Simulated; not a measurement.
# ThAs, PBEsol: a self-consistent calculation at fixed positions

Program: an electronic-structure code (development build), plane waves with its own PAW datasets. The cell is a known structure type with other elements put in, at an estimated volume. It was generated, and needn't be a real material.

## Input

Lengths are in Å, energies in eV and positions fractional. Keys for the starting density, mixing and convergence are left out.

```yaml
crystal:
  lattice:
    - [0.0, 2.92594, 2.92594]
    - [2.92594, 0.0, 2.92594]
    - [2.92594, 2.92594, 0.0]
  atoms:
    - { symbol: Th, position: [0.0, 0.0, 0.0] }
    - { symbol: As, position: [0.5, 0.5, 0.5] }
kpoints:
  mp_grid: { grid: [5, 5, 5], shift: [0.0, 0.0, 0.0] }
magnetization:
  spin_polarized: false
scf:
  occupations: { method: gaussian, width: 0.1053 }
  lower_state_search: "off"
hamiltonian:
  pseudopotentials: { kind: paw }
  xc: pbesol
basis:
  ecutwfc: 420
```

## Result

- Free energy: -17871.9142 eV per cell, -8935.9571 eV per atom (its zero depends on the PAW datasets)
- Energy extrapolated to zero smearing: -17871.9076 eV per cell
- Valence electrons: 27
- k-points at the start of the run: 10
- Spin: not polarised

Electrons near each atom are the smooth valence density's integral over a sphere (radii in Å: Th 1.40, As 1.40). The spheres may overlap, only waves up to 11 Å⁻¹ are summed, and the values aren't ionic charges.

| Atom | Electrons |
|---|---|
| Th 1 | 8.61 |
| As 2 | 14.44 |

Long-wave Fourier components of the smooth valence density, as its integral over the cell times exp(-iG·r), in electrons:

| h k l | d, Å | Re | Im |
|---|---|---|---|
| 0 0 1 | 3.379 | -6.15 | 0.00 |
| 0 1 0 | 3.379 | -6.15 | 0.00 |
| 1 0 0 | 3.379 | -6.15 | 0.00 |
| 1 1 1 | 3.379 | -6.15 | 0.00 |
| 0 1 1 | 2.926 | 13.5 | 0.00 |
| 1 0 1 | 2.926 | 13.5 | 0.00 |
| 1 1 0 | 2.926 | 13.5 | 0.00 |
| 0 1 -1 | 2.069 | 8.62 | 0.00 |
| 1 0 -1 | 2.069 | 8.62 | 0.00 |
| 1 1 2 | 2.069 | 8.62 | 0.00 |
| 1 2 1 | 2.069 | 8.62 | 0.00 |
| 1 -1 0 | 2.069 | 8.62 | 0.00 |
| 2 1 1 | 2.069 | 8.62 | 0.00 |
| 0 1 2 | 1.764 | -5.74 | 0.00 |

This state isn't known to be the ground state.
